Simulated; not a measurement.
# K2BF6, a composed functional: a self-consistent calculation at fixed positions

Program: an electronic-structure code (development build), plane waves with its own PAW datasets. The cell is a known structure type with other elements put in, at an estimated volume. It was generated, and needn't be a real material.

## Input

Lengths are in Å, energies in eV and positions fractional. Keys for the starting density, mixing and convergence are left out.

```yaml
crystal:
  lattice:
    - [2.718039, 4.707779, 0.0]
    - [-2.718039, 4.707779, 0.0]
    - [0.0, 0.0, 4.497823]
  atoms:
    - { symbol: K, position: [0.3333, 0.3334, 0.7] }
    - { symbol: K, position: [0.6667, 0.6666, 0.3] }
    - { symbol: B, position: [0.0, 0.0, 0.0] }
    - { symbol: F, position: [0.148, 0.704, 0.22] }
    - { symbol: F, position: [0.148, 0.148, 0.22] }
    - { symbol: F, position: [0.704, 0.148, 0.22] }
    - { symbol: F, position: [0.852, 0.296, 0.78] }
    - { symbol: F, position: [0.296, 0.852, 0.78] }
    - { symbol: F, position: [0.852, 0.852, 0.78] }
kpoints:
  mp_grid: { grid: [4, 4, 4], shift: [0.0, 0.0, 0.0] }
magnetization:
  spin_polarized: false
scf:
  occupations: { method: fermi_dirac }
  lower_state_search: "off"
hamiltonian:
  pseudopotentials: { kind: paw }
  xc: { exchange: b88, correlation: lyp }
basis:
  ecutwfc: 420
```

## Result

- Free energy: -8111.7497 eV per cell, -901.3055 eV per atom (its zero depends on the PAW datasets)
- Energy extrapolated to zero smearing: -8111.6249 eV per cell
- Valence electrons: 63
- k-points at the start of the run: 24
- Spin: not polarised

Electrons near each atom are the smooth valence density's integral over a sphere (radii in Å: K 1.40, B 1.15, F 0.96). The spheres may overlap, only waves up to 11 Å⁻¹ are summed, and the values aren't ionic charges.

| Atom | Electrons |
|---|---|
| K 1 | 7.85 |
| K 2 | 7.85 |
| B 3 | 3.09 |
| F 4 | 6.65 |
| F 5 | 6.65 |
| F 6 | 6.65 |
| F 7 | 6.65 |
| F 8 | 6.65 |
| F 9 | 6.65 |

Long-wave Fourier components of the smooth valence density, as its integral over the cell times exp(-iG·r), in electrons:

| h k l | d, Å | Re | Im |
|---|---|---|---|
| 0 1 0 | 4.708 | 6.61 | 0.00 |
| 1 0 0 | 4.708 | 6.61 | 0.00 |
| 1 1 0 | 4.708 | 6.61 | 0.00 |
| 0 0 1 | 4.498 | 4.68 | 0.00 |
| 0 1 1 | 3.252 | 6.43 | 0.00 |
| 0 1 -1 | 3.252 | 2.95 | 0.00 |
| 1 0 1 | 3.252 | 6.43 | 0.00 |
| 1 0 -1 | 3.252 | 2.95 | 0.00 |
| 1 1 1 | 3.252 | 2.95 | 0.00 |
| 1 1 -1 | 3.252 | 6.43 | 0.00 |
| 1 -1 0 | 2.718 | 0.92 | 0.00 |
| 1 2 0 | 2.718 | 0.92 | 0.00 |
| 2 1 0 | 2.718 | 0.92 | 0.00 |
| 0 2 0 | 2.354 | -16.3 | 0.00 |

This state isn't known to be the ground state.
